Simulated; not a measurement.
# Nb2O6Ba2, PBEsol: a self-consistent calculation at fixed positions

Program: an electronic-structure code (development build), plane waves with its own PAW datasets. The cell is a known structure type with other elements put in, at an estimated volume. It was generated, and needn't be a real material.

## Input

Lengths are in Å, energies in eV and positions fractional. Keys for the starting density, mixing and convergence are left out.

```yaml
crystal:
  lattice:
    - [0.0, 4.10240713, 4.10240713]
    - [4.10240713, 0.0, 4.10240713]
    - [4.10240713, 4.10240713, 0.0]
  atoms:
    - { symbol: Nb, position: [0.0, 0.0, 0.0], spin: 1.0 }
    - { symbol: Nb, position: [0.5, 0.5, 0.5], spin: 1.0 }
    - { symbol: O, position: [0.75, 0.25, 0.25] }
    - { symbol: O, position: [0.25, 0.75, 0.75] }
    - { symbol: O, position: [0.25, 0.75, 0.25] }
    - { symbol: O, position: [0.75, 0.25, 0.75] }
    - { symbol: O, position: [0.25, 0.25, 0.75] }
    - { symbol: O, position: [0.75, 0.75, 0.25] }
    - { symbol: Ba, position: [0.25, 0.25, 0.25] }
    - { symbol: Ba, position: [0.75, 0.75, 0.75] }
kpoints:
  mp_grid: { grid: [4, 4, 4], shift: [0.0, 0.0, 0.0] }
magnetization:
  spin_polarized: true
scf:
  occupations: { method: fermi_dirac, width: 0.0103 }
hamiltonian:
  pseudopotentials: { kind: paw }
  xc: pbesol
basis:
  ecutwfc: 420
```

## Result

- Free energy: -24095.4143 eV per cell, -2409.5414 eV per atom (its zero depends on the PAW datasets)
- Energy extrapolated to zero smearing: -24095.4131 eV per cell
- Valence electrons: 82
- k-points at the start of the run: 8
- Spin: collinear
- Total spin moment of the cell: about 0.1 μB

Electrons near each atom are the smooth valence density's integral over a sphere (radii in Å: Nb 1.40, O 0.95, Ba 1.40). The spheres may overlap, only waves up to 11 Å⁻¹ are summed, and the values aren't ionic charges. The spin moments are the program's own, from other spheres that don't overlap.

| Atom | Electrons | Spin moment, μB |
|---|---|---|
| Nb 1 | 11.86 | 0.03 |
| Nb 2 | 11.86 | 0.03 |
| O 3 | 5.71 | 0.00 |
| O 4 | 5.71 | 0.00 |
| O 5 | 5.71 | 0.00 |
| O 6 | 5.71 | 0.00 |
| O 7 | 5.71 | 0.00 |
| O 8 | 5.71 | 0.00 |
| Ba 9 | 7.41 | 0.00 |
| Ba 10 | 7.41 | 0.00 |

Long-wave Fourier components of the smooth valence density, as its integral over the cell times exp(-iG·r), in electrons:

| h k l | d, Å | Re | Im |
|---|---|---|---|
| 0 1 1 | 4.102 | 17.2 | 0.00 |
| 1 0 1 | 4.102 | 17.2 | 0.00 |
| 1 1 0 | 4.102 | 17.2 | 0.00 |
| 0 1 -1 | 2.901 | 10.5 | 0.00 |
| 1 0 -1 | 2.901 | 10.5 | 0.00 |
| 1 1 2 | 2.901 | 10.5 | 0.00 |
| 1 2 1 | 2.901 | 10.5 | 0.00 |
| 1 -1 0 | 2.901 | 10.5 | 0.00 |
| 2 1 1 | 2.901 | 10.5 | 0.00 |
| 0 0 2 | 2.369 | -16.1 | 0.00 |
| 0 2 0 | 2.369 | -16.1 | 0.00 |
| 2 0 0 | 2.369 | -16.1 | 0.00 |
| 2 2 2 | 2.369 | -16.1 | 0.00 |
| 0 2 2 | 2.051 | 28.6 | 0.00 |

This state isn't known to be the ground state.
